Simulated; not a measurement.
# Sr2Pd2Sn6, a composed functional: a self-consistent calculation at fixed positions

Program: an electronic-structure code (development build), plane waves with its own PAW datasets. The cell is a crystal's, with a point defect. It was generated, and needn't be a real material.

## Input

Lengths are in Å, energies in eV and positions fractional. Keys for the starting density, mixing and convergence are left out.

```yaml
crystal:
  lattice:
    - [-2.306919, 7.018111, 5.587734]
    - [4.712083, -0.024529, 0.073292]
    - [2.257861, 2.374731, -5.653907]
  atoms:
    - { symbol: Sr, position: [0.999828, 0.993714, 0.999832] }
    - { symbol: Sr, position: [0.49354, 0.0049, 0.514355] }
    - { symbol: Pd, position: [0.306399, 0.598015, 0.031328] }
    - { symbol: Sn, position: [0.806235, 0.654654, 0.534827] }
    - { symbol: Sn, position: [0.37021, 0.22118, 0.914839] }
    - { symbol: Pd, position: [0.871881, 0.259525, 0.362639] }
    - { symbol: Sn, position: [0.134246, 0.791494, 0.643306] }
    - { symbol: Sn, position: [0.619885, 0.773715, 0.08352] }
    - { symbol: Sn, position: [0.228223, 0.448063, 0.357614] }
    - { symbol: Sn, position: [0.711692, 0.421789, 0.863925] }
kpoints:
  mp_grid: { grid: [2, 4, 3], shift: [0.0, 0.5, 0.0] }
magnetization:
  spin_polarized: false
scf:
  occupations: { method: methfessel_paxton, width: 0.2399 }
  lower_state_search: "off"
hamiltonian:
  pseudopotentials: { kind: paw }
  xc:
    exchange: { pbe: { weight: 1.0, kappa: 0.788, mu: 0.1988 } }
    correlation: pbesol
basis:
  ecutwfc: 420
```

## Result

- Free energy: -57106.0922 eV per cell, -5710.6092 eV per atom (its zero depends on the PAW datasets)
- Energy extrapolated to zero smearing: -57106.0940 eV per cell
- Valence electrons: 140
- k-points at the start of the run: 12
- Spin: not polarised

Electrons near each atom are the smooth valence density's integral over a sphere (radii in Å: Sr 1.40, Pd 1.40, Sn 1.40). The spheres may overlap, only waves up to 11 Å⁻¹ are summed, and the values aren't ionic charges.

| Atom | Electrons |
|---|---|
| Sr 1 | 8.03 |
| Sr 2 | 8.06 |
| Pd 3 | 17.77 |
| Sn 4 | 12.56 |
| Sn 5 | 12.40 |
| Pd 6 | 17.18 |
| Sn 7 | 12.33 |
| Sn 8 | 12.32 |
| Sn 9 | 12.45 |
| Sn 10 | 12.52 |

Long-wave Fourier components of the smooth valence density, as its integral over the cell times exp(-iG·r), in electrons:

| h k l | d, Å | Re | Im |
|---|---|---|---|
| 1 0 0 | 8.636 | -0.61 | -2.38 |
| 0 0 1 | 5.930 | 7.13 | -2.89 |
| 1 0 -1 | 5.672 | -24.2 | -8.43 |
| 0 1 0 | 4.398 | -18.9 | 4.44 |
| 1 0 1 | 4.360 | -20.8 | -15.7 |
| 2 0 0 | 4.318 | -27.2 | 13.2 |
| 1 -1 -1 | 4.304 | -21.3 | 6.58 |
| 1 -1 0 | 4.181 | -2.97 | 5.75 |
| 0 1 1 | 4.108 | -11.3 | 7.54 |
| 2 0 -1 | 4.064 | -11.7 | -2.97 |
| 1 1 0 | 3.701 | 6.06 | 0.58 |
| 2 -1 -1 | 3.638 | 5.53 | -5.57 |
| 2 -1 0 | 3.342 | 10.3 | -2.39 |
| 1 1 1 | 3.309 | 9.74 | 5.56 |

This state isn't known to be the ground state.
